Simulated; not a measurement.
# O4Na2Mn2, r2SCAN: a self-consistent calculation at fixed positions

Program: an electronic-structure code (development build), plane waves with its own PAW datasets. The cell matches entry 1527537 of the Crystallography Open Database, at 1.026 times its volume per atom.

## Input

Lengths are in Å, energies in eV and positions fractional. Keys for the starting density, mixing and convergence are left out.

```yaml
crystal:
  lattice:
    - [2.88402108, 0.0, 0.0]
    - [0.0, 6.39346822, 0.0]
    - [0.0, 0.0, 4.82687684]
  atoms:
    - { symbol: O, position: [0.25, 0.172, 0.75] }
    - { symbol: O, position: [0.75, 0.828, 0.25] }
    - { symbol: Na, position: [0.25, 0.133, 0.25] }
    - { symbol: Na, position: [0.75, 0.867, 0.75] }
    - { symbol: O, position: [0.25, 0.582, 0.75] }
    - { symbol: O, position: [0.75, 0.418, 0.25] }
    - { symbol: Mn, position: [0.25, 0.6265, 0.25], spin: 4.5 }
    - { symbol: Mn, position: [0.75, 0.3735, 0.75], spin: -4.5 }
kpoints:
  mp_grid: { grid: [6, 3, 4], shift: [0.0, 0.5, 0.0] }
magnetization:
  spin_polarized: true
scf:
  occupations: { method: fermi_dirac, width: 0.0113 }
hamiltonian:
  pseudopotentials: { kind: paw }
  xc: r2scan
basis:
  ecutwfc: 500
```

## Result

- Free energy: -13065.5075 eV per cell, -1633.1884 eV per atom (its zero depends on the PAW datasets)
- Energy extrapolated to zero smearing: -13065.5075 eV per cell
- Valence electrons: 72
- k-points at the start of the run: 24
- Spin: collinear
- Total spin moment of the cell: about 0.0 μB

Electrons near each atom are the smooth valence density's integral over a sphere (radii in Å: O 0.95, Na 1.40, Mn 1.40). The spheres may overlap, only waves up to 11 Å⁻¹ are summed, and the values aren't ionic charges. The spin moments are the program's own, from other spheres that don't overlap.

| Atom | Electrons | Spin moment, μB |
|---|---|---|
| O 1 | 5.73 | -0.04 |
| O 2 | 5.73 | 0.04 |
| Na 3 | 8.48 | 0.00 |
| Na 4 | 8.48 | 0.00 |
| O 5 | 5.73 | 0.07 |
| O 6 | 5.73 | -0.07 |
| Mn 7 | 14.87 | 3.28 |
| Mn 8 | 14.87 | -3.28 |

Long-wave Fourier components of the smooth valence density, as its integral over the cell times exp(-iG·r), in electrons:

| h k l | d, Å | Re | Im |
|---|---|---|---|
| 0 1 0 | 6.394 | -12.4 | 0.00 |
| 0 1 1 | 3.852 | 9.72 | 0.00 |
| 0 1 -1 | 3.852 | -9.72 | 0.00 |
| 0 2 0 | 3.197 | -2.23 | 0.00 |
| 0 2 1 | 2.665 | -17.5 | 0.00 |
| 0 2 -1 | 2.665 | 17.5 | 0.00 |
| 1 1 0 | 2.629 | 0.84 | 0.00 |
| 1 -1 0 | 2.629 | -0.84 | 0.00 |
| 1 0 1 | 2.476 | -14.7 | 0.00 |
| 1 0 -1 | 2.476 | 14.7 | 0.00 |
| 0 0 2 | 2.413 | -44.9 | 0.00 |
| 1 1 1 | 2.309 | 1.20 | 0.00 |
| 1 1 -1 | 2.309 | -1.20 | 0.00 |
| 1 -1 1 | 2.309 | 1.20 | 0.00 |

This state isn't known to be the ground state.
